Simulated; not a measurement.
# CsAgF3, a composed functional: a self-consistent calculation at fixed positions

Program: an electronic-structure code (development build), plane waves with its own PAW datasets. The cell is a known structure type with other elements put in, at an estimated volume. It was generated, and needn't be a real material.

## Input

Lengths are in Å, energies in eV and positions fractional. Keys for the starting density, mixing and convergence are left out.

```yaml
crystal:
  lattice:
    - [4.492907, 0.0, 0.0]
    - [0.0, 4.492907, 0.0]
    - [0.0, 0.0, 4.492907]
  atoms:
    - { symbol: Cs, position: [0.0, 0.0, 0.0] }
    - { symbol: Ag, position: [0.5, 0.5, 0.5] }
    - { symbol: F, position: [0.0, 0.5, 0.5] }
    - { symbol: F, position: [0.5, 0.0, 0.5] }
    - { symbol: F, position: [0.5, 0.5, 0.0] }
kpoints:
  mp_grid: { grid: [4, 4, 4], shift: [0.0, 0.0, 0.0] }
magnetization:
  spin_polarized: false
scf:
  occupations: { method: methfessel_paxton, width: 0.2994 }
  lower_state_search: "off"
hamiltonian:
  pseudopotentials: { kind: paw }
  xc: { exchange: { rpw86: 0.15, slater: 0.85 }, correlation: pbe }
basis:
  ecutwfc: 420
```

## Result

- Free energy: -15291.6912 eV per cell, -3058.3382 eV per atom (its zero depends on the PAW datasets)
- Energy extrapolated to zero smearing: -15291.6943 eV per cell
- Valence electrons: 49
- k-points at the start of the run: 10
- Spin: not polarised

Electrons near each atom are the smooth valence density's integral over a sphere (radii in Å: Cs 1.40, Ag 1.40, F 0.96). The spheres may overlap, only waves up to 11 Å⁻¹ are summed, and the values aren't ionic charges.

| Atom | Electrons |
|---|---|
| Cs 1 | 6.66 |
| Ag 2 | 17.82 |
| F 3 | 6.59 |
| F 4 | 6.59 |
| F 5 | 6.59 |

Long-wave Fourier components of the smooth valence density, as the integral over the cell of the density times exp(-iG·r), in electrons:

| h k l | d, Å | Re | Im |
|---|---|---|---|
| 0 0 1 | 4.493 | -16.4 | 0.00 |
| 0 1 0 | 4.493 | -16.4 | 0.00 |
| 1 0 0 | 4.493 | -16.4 | 0.00 |
| 0 1 1 | 3.177 | 10.7 | 0.00 |
| 0 1 -1 | 3.177 | 10.7 | 0.00 |
| 1 0 1 | 3.177 | 10.7 | 0.00 |
| 1 0 -1 | 3.177 | 10.7 | 0.00 |
| 1 1 0 | 3.177 | 10.7 | 0.00 |
| 1 -1 0 | 3.177 | 10.7 | 0.00 |
| 1 1 1 | 2.594 | 5.81 | 0.00 |
| 1 1 -1 | 2.594 | 5.81 | 0.00 |
| 1 -1 1 | 2.594 | 5.81 | 0.00 |
| 1 -1 -1 | 2.594 | 5.81 | 0.00 |
| 0 0 2 | 2.247 | 24.1 | 0.00 |

This state isn't known to be the ground state.
